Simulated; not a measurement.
# PbO6Li8, r2SCAN: a self-consistent calculation at fixed positions

Program: an electronic-structure code (development build), plane waves with its own PAW datasets. The cell is strained, with displaced atoms. It was generated, and needn't be a real material.

## Input

Lengths are in Å, energies in eV and positions fractional. Keys for the starting density, mixing and convergence are left out.

```yaml
crystal:
  lattice:
    - [5.457802, -0.003753, -0.003731]
    - [-2.732151, 4.728241, 0.001109]
    - [-0.00134, -3.151728, 5.132834]
  atoms:
    - { symbol: Pb, position: [0.99053, 0.992837, 0.012482] }
    - { symbol: O, position: [0.390619, 0.144175, 0.237559] }
    - { symbol: O, position: [0.099984, 0.484235, 0.248254] }
    - { symbol: O, position: [0.755342, 0.843907, 0.239034] }
    - { symbol: O, position: [0.5881, 0.827869, 0.735253] }
    - { symbol: O, position: [0.890702, 0.489113, 0.74914] }
    - { symbol: O, position: [0.248062, 0.164366, 0.763984] }
    - { symbol: Li, position: [0.363374, 0.687421, 0.048107] }
    - { symbol: Li, position: [0.637091, 0.281527, 0.932218] }
    - { symbol: Li, position: [0.501449, 0.60384, 0.369569] }
    - { symbol: Li, position: [0.764746, 0.252065, 0.369433] }
    - { symbol: Li, position: [0.108526, 0.881184, 0.359229] }
    - { symbol: Li, position: [0.495646, 0.40433, 0.629829] }
    - { symbol: Li, position: [0.249202, 0.758865, 0.646667] }
    - { symbol: Li, position: [0.908436, 0.127675, 0.629721] }
kpoints:
  mp_grid: { grid: [4, 5, 4], shift: [0.0, 0.0, 0.0] }
magnetization:
  spin_polarized: false
scf:
  occupations: { method: tetrahedron }
  lower_state_search: "off"
hamiltonian:
  pseudopotentials: { kind: paw }
  xc: r2scan
basis:
  ecutwfc: 500
```

## Result

- Free energy: -16984.9333 eV per cell, -1132.3289 eV per atom (its zero depends on the PAW datasets)
- Valence electrons: 74
- k-points at the start of the run: 42
- Spin: not polarised

Electrons near each atom are the smooth valence density's integral over a sphere (radii in Å: Pb 1.40, O 0.95, Li 1.40). The spheres may overlap, only waves up to 11 Å⁻¹ are summed, and the values aren't ionic charges.

| Atom | Electrons |
|---|---|
| Pb 1 | 12.35 |
| O 2 | 5.75 |
| O 3 | 5.74 |
| O 4 | 5.80 |
| O 5 | 5.76 |
| O 6 | 5.73 |
| O 7 | 5.74 |
| Li 8 | 3.24 |
| Li 9 | 3.32 |
| Li 10 | 4.19 |
| Li 11 | 3.99 |
| Li 12 | 3.93 |
| Li 13 | 4.16 |
| Li 14 | 4.17 |
| Li 15 | 4.09 |

Long-wave Fourier components of the smooth valence density, as the integral over the cell of the density times exp(-iG·r), in electrons:

| h k l | d, Å | Re | Im |
|---|---|---|---|
| 0 0 1 | 5.132 | 6.49 | -0.46 |
| 1 -1 0 | 4.522 | 8.91 | 1.14 |
| 0 1 -1 | 4.519 | 7.20 | 1.62 |
| 1 0 0 | 4.514 | 6.45 | -0.01 |
| 1 0 -1 | 4.029 | 9.13 | 1.45 |
| 1 -1 1 | 4.028 | 9.39 | -1.75 |
| 0 1 0 | 4.027 | 8.65 | -0.24 |
| 1 -1 -1 | 2.987 | 4.55 | 0.27 |
| 0 1 -2 | 2.985 | 2.90 | 2.11 |
| 1 0 1 | 2.982 | 4.11 | -1.70 |
| 1 -2 1 | 2.730 | -7.95 | -0.56 |
| 2 -1 0 | 2.729 | -6.41 | -0.06 |
| 1 1 -1 | 2.727 | -8.72 | 1.13 |
| 1 0 -2 | 2.581 | 6.22 | 1.04 |

This state isn't known to be the ground state.
